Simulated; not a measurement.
# Tl6I2O2, PBE: a self-consistent calculation at fixed positions

Program: an electronic-structure code (development build), plane waves with its own PAW datasets. The cell is a known structure type with other elements put in, at an estimated volume, with no exact symmetry. It was generated, and needn't be a real material.

## Input

Lengths are in Å, energies in eV and positions fractional. Keys for the starting density, mixing and convergence are left out.

```yaml
crystal:
  lattice:
    - [3.62811589, 6.12284803, 0.00051523]
    - [-3.48955836, 6.04285188, 0.0003458]
    - [0.0001516, 0.0004429, 6.37637426]
  atoms:
    - { symbol: Tl, position: [0.137716, 0.192964, 0.232619], spin: 0.1 }
    - { symbol: Tl, position: [0.806569, 0.394934, 0.755049], spin: 0.1 }
    - { symbol: Tl, position: [0.712678, 0.142544, 0.267941], spin: 0.1 }
    - { symbol: Tl, position: [0.881447, 0.856946, 0.739313], spin: 0.1 }
    - { symbol: Tl, position: [0.182237, 0.669466, 0.257367], spin: 0.1 }
    - { symbol: Tl, position: [0.325753, 0.874054, 0.704879], spin: 0.1 }
    - { symbol: I, position: [0.661701, 0.71051, 0.237151], spin: 0.1 }
    - { symbol: I, position: [0.335208, 0.36452, 0.782936], spin: 0.1 }
    - { symbol: O, position: [0.970589, 0.994362, 0.991477], spin: 0.1 }
    - { symbol: O, position: [0.976978, 0.97943, 0.50887], spin: 0.1 }
kpoints:
  mp_grid: { grid: [3, 3, 3], shift: [0.5, 0.0, 0.0] }
magnetization:
  spin_polarized: true
scf:
  occupations: { method: fermi_dirac, width: 0.0643 }
hamiltonian:
  pseudopotentials: { kind: paw }
  xc: pbe
basis:
  ecutwfc: 420
total_charge: 1.0
```

## Result

- Free energy: -84832.8870 eV per cell, -8483.2887 eV per atom (its zero depends on the PAW datasets)
- Energy extrapolated to zero smearing: -84832.8607 eV per cell
- Valence electrons: 123
- k-points at the start of the run: 14
- Spin: collinear, with every site's spin moment under 0.01 μB

Electrons near each atom are the smooth valence density's integral over a sphere (radii in Å: Tl 1.40, I 1.40, O 0.95). The spheres may overlap, only waves up to 11 Å⁻¹ are summed, and the values aren't ionic charges.

| Atom | Electrons |
|---|---|
| Tl 1 | 11.12 |
| Tl 2 | 11.12 |
| Tl 3 | 11.26 |
| Tl 4 | 11.45 |
| Tl 5 | 11.17 |
| Tl 6 | 11.15 |
| I 7 | 15.03 |
| I 8 | 15.01 |
| O 9 | 5.53 |
| O 10 | 5.63 |

Long-wave Fourier components of the smooth valence density, as its integral over the cell times exp(-iG·r), in electrons:

| h k l | d, Å | Re | Im |
|---|---|---|---|
| 0 0 1 | 6.376 | 0.29 | -0.04 |
| 1 0 0 | 6.204 | 11.6 | 2.06 |
| 0 1 0 | 6.083 | 9.01 | 4.55 |
| 1 1 0 | 6.082 | 9.82 | 4.26 |
| 1 0 1 | 4.447 | 7.95 | -1.18 |
| 1 0 -1 | 4.446 | -8.67 | 0.33 |
| 0 1 1 | 4.401 | 1.82 | -8.92 |
| 1 1 1 | 4.401 | -10.2 | 4.70 |
| 0 1 -1 | 4.401 | -10.8 | -0.10 |
| 1 1 -1 | 4.401 | 3.08 | -2.61 |
| 1 -1 0 | 3.558 | 17.8 | 5.31 |
| 2 1 0 | 3.558 | 18.4 | 5.32 |
| 1 2 0 | 3.489 | 15.9 | 0.61 |
| 0 0 2 | 3.188 | -53.4 | -1.15 |

This state isn't known to be the ground state.
